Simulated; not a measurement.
# Os2Si2Zn2PbNi3N, a composed functional: a self-consistent calculation at fixed positions

Program: an electronic-structure code (development build), plane waves with its own PAW datasets. The cell is a stack of two films. It was generated, and needn't be a real material.

## Input

Lengths are in Å, energies in eV and positions fractional. Keys for the starting density, mixing and convergence are left out.

```yaml
crystal:
  lattice:
    - [3.873263, -0.004392, 0.039615]
    - [0.940838, 3.597599, -0.03977]
    - [0.125265, -0.167248, 12.482715]
  atoms:
    - { symbol: Os, position: [0.724543, 0.822031, 0.070377] }
    - { symbol: Os, position: [0.709129, 0.823136, 0.377215] }
    - { symbol: Si, position: [0.05255, 0.198105, 0.22976] }
    - { symbol: Si, position: [0.377475, 0.531417, 0.521356] }
    - { symbol: Zn, position: [0.071212, 0.182812, 0.525916] }
    - { symbol: Zn, position: [0.382824, 0.509796, 0.220153] }
    - { symbol: Pb, position: [0.568659, 0.324721, 0.89792] }
    - { symbol: Ni, position: [0.039871, 0.809471, 0.909591] }
    - { symbol: Ni, position: [0.560177, 0.815278, 0.726147] }
    - { symbol: Ni, position: [0.105405, 0.316656, 0.715415] }
    - { symbol: "N", position: [0.081991, 0.834315, 0.720673] }
kpoints:
  mp_grid: { grid: [5, 5, 2], shift: [0.0, 0.5, 0.5] }
magnetization:
  spin_polarized: false
scf:
  occupations: { method: fermi_dirac, width: 0.0281 }
  lower_state_search: "off"
hamiltonian:
  pseudopotentials: { kind: paw }
  xc: { exchange: r2scan, correlation: pbe }
basis:
  ecutwfc: 500
```

## Result

- Free energy: -60545.1576 eV per cell, -5504.1052 eV per atom (its zero depends on the PAW datasets)
- Energy extrapolated to zero smearing: -60545.1456 eV per cell
- Valence electrons: 137
- k-points at the start of the run: 25
- Spin: not polarised

Electrons near each atom are the smooth valence density's integral over a sphere (radii in Å: Os 1.40, Si 1.40, Zn 1.40, Pb 1.40, Ni 1.38, N 1.02). The spheres may overlap, only waves up to 11 Å⁻¹ are summed, and the values aren't ionic charges.

| Atom | Electrons |
|---|---|
| Os 1 | 14.53 |
| Os 2 | 14.46 |
| Si 3 | 3.61 |
| Si 4 | 3.59 |
| Zn 5 | 11.73 |
| Zn 6 | 11.76 |
| Pb 7 | 12.28 |
| Ni 8 | 18.07 |
| Ni 9 | 18.08 |
| Ni 10 | 18.35 |
| N 11 | 4.97 |

Long-wave Fourier components of the smooth valence density, as its integral over the cell times exp(-iG·r), in electrons:

| h k l | d, Å | Re | Im |
|---|---|---|---|
| 0 0 1 | 12.477 | 8.61 | 26.9 |
| 0 0 2 | 6.239 | -15.6 | 7.02 |
| 0 0 3 | 4.159 | 7.15 | -9.69 |
| 1 0 0 | 3.747 | 4.83 | 3.80 |
| 1 0 1 | 3.615 | 7.71 | 20.2 |
| 0 1 0 | 3.598 | 6.01 | 19.2 |
| 1 0 -1 | 3.563 | -13.9 | -5.61 |
| 0 1 -1 | 3.482 | -6.47 | 9.06 |
| 0 1 1 | 3.432 | 3.21 | 21.1 |
| 1 0 2 | 3.251 | 5.20 | 13.8 |
| 1 0 -2 | 3.175 | 22.2 | 9.61 |
| 0 1 -2 | 3.154 | 22.2 | -5.44 |
| 0 0 4 | 3.119 | 11.4 | 27.5 |
| 0 1 2 | 3.081 | 1.82 | 3.61 |

This state isn't known to be the ground state.
